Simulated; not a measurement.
# RbCd4P3, LDA with spin-orbit coupling: a self-consistent calculation at fixed positions

Program: an electronic-structure code (development build), plane waves with its own PAW datasets. The cell is a known structure type with other elements put in, at an estimated volume, with no exact symmetry. It was generated, and needn't be a real material.

## Input

Lengths are in Å, energies in eV and positions fractional. Keys for the starting density, mixing and convergence are left out.

```yaml
crystal:
  lattice:
    - [4.37059542, -0.00209609, 0.00856681]
    - [-0.00209609, 4.3550413, -0.00083784]
    - [0.02124947, -0.00207924, 10.79812861]
  atoms:
    - { symbol: Rb, position: [0.998076, 0.948097, 0.513887] }
    - { symbol: Cd, position: [0.050846, 0.603082, 0.152027] }
    - { symbol: Cd, position: [0.511147, 0.001939, 0.159186] }
    - { symbol: Cd, position: [0.9962, 0.456088, 0.845794] }
    - { symbol: Cd, position: [0.517195, 0.966929, 0.843833] }
    - { symbol: P, position: [0.432804, 0.506513, 0.325486] }
    - { symbol: P, position: [0.505226, 0.540623, 0.71987] }
    - { symbol: P, position: [0.027972, 0.037498, 0.00307] }
kpoints:
  mp_grid: { grid: [4, 4, 2], shift: [0.0, 0.0, 0.5] }
magnetization:
  noncollinear: true
  spin_orbit: true
scf:
  occupations: { method: gaussian, width: 0.0468 }
hamiltonian:
  pseudopotentials: { kind: paw_fr }
  xc: lda
basis:
  ecutwfc: 420
```

## Result

- Free energy: -37830.7689 eV per cell, -4728.8461 eV per atom (its zero depends on the PAW datasets)
- Energy extrapolated to zero smearing: -37830.7689 eV per cell
- Valence electrons: 104
- k-points at the start of the run: 16
- Spin: spinor wavefunctions, with every site's spin moment under 0.01 μB

Electrons near each atom are the smooth valence density's integral over a sphere (radii in Å: Rb 1.40, Cd 1.40, P 1.39). The spheres may overlap, only waves up to 11 Å⁻¹ are summed, and the values aren't ionic charges.

| Atom | Electrons |
|---|---|
| Rb 1 | 7.43 |
| Cd 2 | 18.85 |
| Cd 3 | 18.76 |
| Cd 4 | 18.86 |
| Cd 5 | 18.91 |
| P 6 | 4.20 |
| P 7 | 4.54 |
| P 8 | 4.54 |

Long-wave Fourier components of the smooth valence density, as its integral over the cell times exp(-iG·r), in electrons:

| h k l | d, Å | Re | Im |
|---|---|---|---|
| 0 0 1 | 10.798 | 36.5 | 0.96 |
| 0 0 2 | 5.399 | -21.3 | 0.49 |
| 1 0 0 | 4.371 | 2.21 | -3.50 |
| 0 1 0 | 4.355 | 5.93 | 10.7 |
| 1 0 1 | 4.057 | -6.64 | -0.27 |
| 1 0 -1 | 4.046 | 5.42 | -2.05 |
| 0 1 -1 | 4.040 | -6.99 | 4.56 |
| 0 1 1 | 4.038 | 8.29 | -0.41 |
| 0 0 3 | 3.599 | -56.9 | -0.28 |
| 1 0 2 | 3.404 | 7.70 | -0.83 |
| 1 0 -2 | 3.390 | 16.4 | 1.82 |
| 0 1 -2 | 3.390 | -1.90 | 1.91 |
| 0 1 2 | 3.389 | 16.8 | -6.23 |
| 1 -1 0 | 3.086 | -43.3 | 4.11 |

This state isn't known to be the ground state.
